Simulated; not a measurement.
# Sr2O6HoSb, a composed functional: a self-consistent calculation at fixed positions

Program: an electronic-structure code (development build), plane waves with its own PAW datasets. The cell is a known structure type with other elements put in, at an estimated volume. It was generated, and needn't be a real material.

## Input

Lengths are in Å, energies in eV and positions fractional. Keys for the starting density, mixing and convergence are left out.

```yaml
crystal:
  lattice:
    - [0.0, 4.09702198, 4.09702198]
    - [4.09702198, 0.0, 4.09702198]
    - [4.09702198, 4.09702198, 0.0]
  atoms:
    - { symbol: Sr, position: [0.25, 0.25, 0.25] }
    - { symbol: Sr, position: [0.75, 0.75, 0.75] }
    - { symbol: O, position: [0.765, 0.235, 0.235] }
    - { symbol: O, position: [0.235, 0.765, 0.235] }
    - { symbol: O, position: [0.235, 0.765, 0.765] }
    - { symbol: O, position: [0.765, 0.235, 0.765] }
    - { symbol: O, position: [0.235, 0.235, 0.765] }
    - { symbol: O, position: [0.765, 0.765, 0.235] }
    - { symbol: Ho, position: [0.5, 0.5, 0.5] }
    - { symbol: Sb, position: [0.0, 0.0, 0.0] }
kpoints:
  mp_grid: { grid: [4, 4, 4], shift: [0.0, 0.0, 0.0] }
magnetization:
  spin_polarized: false
scf:
  occupations: { method: gaussian, width: 0.078 }
  lower_state_search: standard
hamiltonian:
  pseudopotentials: { kind: paw }
  xc: { exchange: r2scan, correlation: pbesol }
basis:
  ecutwfc: 500
```

## Result

- Free energy: -28403.9791 eV per cell, -2840.3979 eV per atom (its zero depends on the PAW datasets)
- Energy extrapolated to zero smearing: -28403.9791 eV per cell
- Valence electrons: 92
- k-points at the start of the run: 36 (the crystal's symmetry wasn't imposed)
- Spin: not polarised

Electrons near each atom are the smooth valence density's integral over a sphere (radii in Å: Sr 1.40, O 0.95, Ho 1.40, Sb 1.40). The spheres may overlap, only waves up to 11 Å⁻¹ are summed, and the values aren't ionic charges.

| Atom | Electrons |
|---|---|
| Sr 1 | 7.95 |
| Sr 2 | 7.95 |
| O 3 | 5.83 |
| O 4 | 5.83 |
| O 5 | 5.83 |
| O 6 | 5.83 |
| O 7 | 5.83 |
| O 8 | 5.83 |
| Ho 9 | 19.28 |
| Sb 10 | 14.47 |

Long-wave Fourier components of the smooth valence density, as the integral over the cell of the density times exp(-iG·r), in electrons:

| h k l | d, Å | Re | Im |
|---|---|---|---|
| 0 0 1 | 4.731 | -2.45 | 0.00 |
| 0 1 0 | 4.731 | -2.45 | 0.00 |
| 1 0 0 | 4.731 | -2.45 | 0.00 |
| 1 1 1 | 4.731 | -2.45 | 0.00 |
| 0 1 1 | 4.097 | 25.1 | 0.00 |
| 1 0 1 | 4.097 | 25.1 | 0.00 |
| 1 1 0 | 4.097 | 25.1 | 0.00 |
| 0 1 -1 | 2.897 | 21.8 | 0.00 |
| 1 0 -1 | 2.897 | 21.8 | 0.00 |
| 1 1 2 | 2.897 | 21.8 | 0.00 |
| 1 2 1 | 2.897 | 21.8 | 0.00 |
| 1 -1 0 | 2.897 | 21.8 | 0.00 |
| 2 1 1 | 2.897 | 21.8 | 0.00 |
| 0 1 2 | 2.471 | -4.94 | 0.00 |

This state isn't known to be the ground state. Spin polarisation was switched off, and a magnetic state may lie much lower.
